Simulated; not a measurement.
# Si2NiO6Mg, PBE +U: a self-consistent calculation at fixed positions

Program: an electronic-structure code (development build), plane waves with its own PAW datasets. The cell is a known structure type with other elements put in, then strained and with its atoms displaced. It was generated, and needn't be a real material.

## Input

Lengths are in Å, energies in eV and positions fractional. Keys for the starting density, mixing and convergence are left out.

```yaml
crystal:
  lattice:
    - [-0.020126, 3.508354, 3.49611]
    - [3.481143, -0.001025, 3.477009]
    - [3.499613, 3.507723, -0.019495]
  atoms:
    - { symbol: Si, position: [0.258963, 0.247752, 0.24829] }
    - { symbol: Si, position: [0.759839, 0.742355, 0.742602] }
    - { symbol: Ni, position: [0.014475, 0.977399, 0.995085] }
    - { symbol: O, position: [0.761861, 0.26783, 0.229344] }
    - { symbol: O, position: [0.261791, 0.736809, 0.244668] }
    - { symbol: O, position: [0.253015, 0.73673, 0.769073] }
    - { symbol: O, position: [0.752884, 0.232784, 0.753157] }
    - { symbol: O, position: [0.22778, 0.218013, 0.759653] }
    - { symbol: O, position: [0.754669, 0.759119, 0.257025] }
    - { symbol: Mg, position: [0.49664, 0.517623, 0.481453] }
kpoints:
  mp_grid: { grid: [5, 5, 5], shift: [0.0, 0.0, 0.0] }
magnetization:
  spin_polarized: false
scf:
  occupations: { method: fermi_dirac, width: 0.1311 }
  lower_state_search: "off"
hamiltonian:
  pseudopotentials: { kind: paw }
  xc: pbe
  hubbard:
    projectors: all-electron-ortho-atomic
    sites: [{ species: Ni, l: d, u_eff: 3.77 }]
basis:
  ecutwfc: 420
```

## Result

- Free energy: -12425.3467 eV per cell, -1242.5347 eV per atom (its zero depends on the PAW datasets)
- Energy extrapolated to zero smearing: -12425.2652 eV per cell
- Valence electrons: 72
- k-points at the start of the run: 63
- Spin: not polarised

Electrons near each atom are the smooth valence density's integral over a sphere (radii in Å: Si 1.40, Ni 1.38, O 0.95, Mg 1.40). The spheres may overlap, only waves up to 11 Å⁻¹ are summed, and the values aren't ionic charges.

| Atom | Electrons |
|---|---|
| Si 1 | 2.65 |
| Si 2 | 2.64 |
| Ni 3 | 21.80 |
| O 4 | 5.72 |
| O 5 | 5.82 |
| O 6 | 5.84 |
| O 7 | 5.72 |
| O 8 | 5.84 |
| O 9 | 5.82 |
| Mg 10 | 12.71 |

Eigenvalues of the Hubbard occupation matrices (for one spin):

- Ni 3 3d: 0.55 0.55 0.97 0.97 0.98

Long-wave Fourier components of the smooth valence density, as its integral over the cell times exp(-iG·r), in electrons:

| h k l | d, Å | Re | Im |
|---|---|---|---|
| 1 0 0 | 4.059 | 7.72 | -1.45 |
| 0 0 1 | 4.058 | 8.53 | -0.53 |
| 0 1 0 | 4.029 | 7.19 | 3.13 |
| 1 1 1 | 4.028 | 8.88 | 1.15 |
| 1 0 1 | 3.509 | 28.8 | 0.29 |
| 0 1 1 | 3.500 | 28.6 | 3.61 |
| 1 1 0 | 3.496 | 29.1 | -1.20 |
| 1 0 -1 | 2.487 | 11.7 | -3.02 |
| 1 -1 0 | 2.479 | 11.3 | -0.77 |
| 1 1 2 | 2.477 | 11.4 | 2.40 |
| 0 1 -1 | 2.477 | 11.3 | -1.94 |
| 2 1 1 | 2.476 | 11.9 | -1.67 |
| 1 2 1 | 2.460 | 11.7 | 2.79 |
| 1 -1 -1 | 2.118 | 3.67 | -2.85 |

This state isn't known to be the ground state.
